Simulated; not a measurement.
# N4P2Cd2Bi2, a composed functional: a self-consistent calculation at fixed positions

Program: an electronic-structure code (development build), plane waves with its own PAW datasets. The cell is a known structure type with other elements put in, at an estimated volume. It was generated, and needn't be a real material.

## Input

Lengths are in Å, energies in eV and positions fractional. Keys for the starting density, mixing and convergence are left out.

```yaml
crystal:
  lattice:
    - [7.452481, 0.0, 0.0]
    - [0.0, 4.065874, 0.0]
    - [-1.189462, 0.0, 5.831258]
  atoms:
    - { symbol: "N", position: [0.864, 0.25, 0.513] }
    - { symbol: "N", position: [0.136, 0.75, 0.487] }
    - { symbol: "N", position: [0.4, 0.25, 0.555] }
    - { symbol: "N", position: [0.6, 0.75, 0.445] }
    - { symbol: P, position: [0.8182, 0.75, 0.036] }
    - { symbol: P, position: [0.1818, 0.25, 0.964] }
    - { symbol: Cd, position: [0.9092, 0.75, 0.6637] }
    - { symbol: Cd, position: [0.0908, 0.25, 0.3363] }
    - { symbol: Bi, position: [0.5954, 0.25, 0.3101] }
    - { symbol: Bi, position: [0.4046, 0.75, 0.6899] }
kpoints:
  mp_grid: { grid: [3, 5, 3], shift: [0.5, 0.0, 0.0] }
magnetization:
  spin_polarized: false
scf:
  occupations: { method: fermi_dirac }
  lower_state_search: "off"
hamiltonian:
  pseudopotentials: { kind: paw }
  xc: { exchange: slater, correlation: vwn5 }
basis:
  ecutwfc: 420
```

## Result

- Free energy: -43346.5689 eV per cell, -4334.6569 eV per atom (its zero depends on the PAW datasets)
- Energy extrapolated to zero smearing: -43346.4332 eV per cell
- Valence electrons: 100
- k-points at the start of the run: 15
- Spin: not polarised

Electrons near each atom are the smooth valence density's integral over a sphere (radii in Å: N 1.02, P 1.39, Cd 1.40, Bi 1.40). The spheres may overlap, only waves up to 11 Å⁻¹ are summed, and the values aren't ionic charges.

| Atom | Electrons |
|---|---|
| N 1 | 4.72 |
| N 2 | 4.72 |
| N 3 | 4.76 |
| N 4 | 4.76 |
| P 5 | 4.01 |
| P 6 | 4.01 |
| Cd 7 | 19.02 |
| Cd 8 | 19.02 |
| Bi 9 | 13.04 |
| Bi 10 | 13.04 |

Long-wave Fourier components of the smooth valence density, as its integral over the cell times exp(-iG·r), in electrons:

| h k l | d, Å | Re | Im |
|---|---|---|---|
| 1 0 0 | 7.302 | 11.5 | 0.00 |
| 0 0 1 | 5.831 | -37.5 | 0.00 |
| 1 0 -1 | 5.078 | -2.97 | 0.00 |
| 1 0 1 | 4.168 | -6.06 | 0.00 |
| 2 0 0 | 3.651 | 17.5 | 0.00 |
| 1 1 0 | 3.552 | -8.60 | 0.00 |
| 1 -1 0 | 3.552 | 8.60 | 0.00 |
| 2 0 -1 | 3.417 | 27.9 | 0.00 |
| 0 1 1 | 3.335 | -36.7 | 0.00 |
| 0 1 -1 | 3.335 | 36.7 | 0.00 |
| 1 1 -1 | 3.174 | 8.12 | 0.00 |
| 1 -1 -1 | 3.174 | -8.12 | 0.00 |
| 1 0 -2 | 2.916 | -6.17 | 0.00 |
| 0 0 2 | 2.916 | -9.21 | 0.00 |

This state isn't known to be the ground state.
